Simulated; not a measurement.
# OsCd, HSE06: a self-consistent calculation at fixed positions

Program: an electronic-structure code (development build), plane waves with its own PAW datasets. The cell is a known structure type with other elements put in, then strained and with its atoms displaced. It was generated, and needn't be a real material.

## Input

Lengths are in Å, energies in eV and positions fractional. Keys for the starting density, mixing and convergence are left out.

```yaml
crystal:
  lattice:
    - [-0.02383, 2.772196, 2.703099]
    - [2.637496, 0.01981, 2.659459]
    - [2.72963, 2.82069, -0.072324]
  atoms:
    - { symbol: Os, position: [0.232467, 0.228558, 0.274507] }
    - { symbol: Cd, position: [0.978888, 0.036935, 0.992254] }
kpoints:
  mp_grid: { grid: [3, 4, 3], shift: [0, 0, 0] }
magnetization:
  spin_polarized: false
scf:
  occupations: { method: fermi_dirac }
hamiltonian:
  pseudopotentials: { kind: paw }
  xc: hse06
basis:
  ecutwfc: 420
```

## Result

The hybrid ran on the mesh above. Its free energy and density were then corrected to a 6×6×6 mesh, by adding the change that a PBE run showed between the two meshes.

- Free energy: -19636.6683 eV per cell, -9818.3342 eV per atom (its zero depends on the PAW datasets)
- Valence electrons: 36
- k-points at the start of the run: 19
- Spin: not polarised

Electrons near each atom are the smooth valence density's integral over a sphere (radii in Å: Os 1.40, Cd 1.40). The spheres may overlap, only waves up to 11 Å⁻¹ are summed, and the values aren't ionic charges.

| Atom | Electrons |
|---|---|
| Os 1 | 15.07 |
| Cd 2 | 19.62 |

Long-wave Fourier components of the smooth valence density, as its integral over the cell times exp(-iG·r), in electrons:

| h k l | d, Å | Re | Im |
|---|---|---|---|
| 0 0 1 | 3.238 | 12.6 | -8.95 |
| 1 0 0 | 3.163 | 14.8 | -7.66 |
| 1 1 1 | 3.123 | 12.9 | 8.69 |
| 0 1 0 | 3.093 | 14.6 | -12.4 |
| 1 0 1 | 2.786 | 4.11 | 2.65 |
| 1 1 0 | 2.716 | 4.50 | -3.22 |
| 0 1 1 | 2.693 | 4.11 | -2.11 |
| 1 1 2 | 1.960 | 13.9 | -0.33 |
| 1 0 -1 | 1.954 | 13.7 | 2.03 |
| 0 1 -1 | 1.954 | 13.3 | -1.07 |
| 2 1 1 | 1.935 | 13.5 | 1.69 |
| 1 -1 0 | 1.913 | 12.9 | 2.99 |
| 1 2 1 | 1.873 | 12.6 | -1.33 |
| 1 0 2 | 1.694 | 7.74 | 5.18 |

This state isn't known to be the ground state.
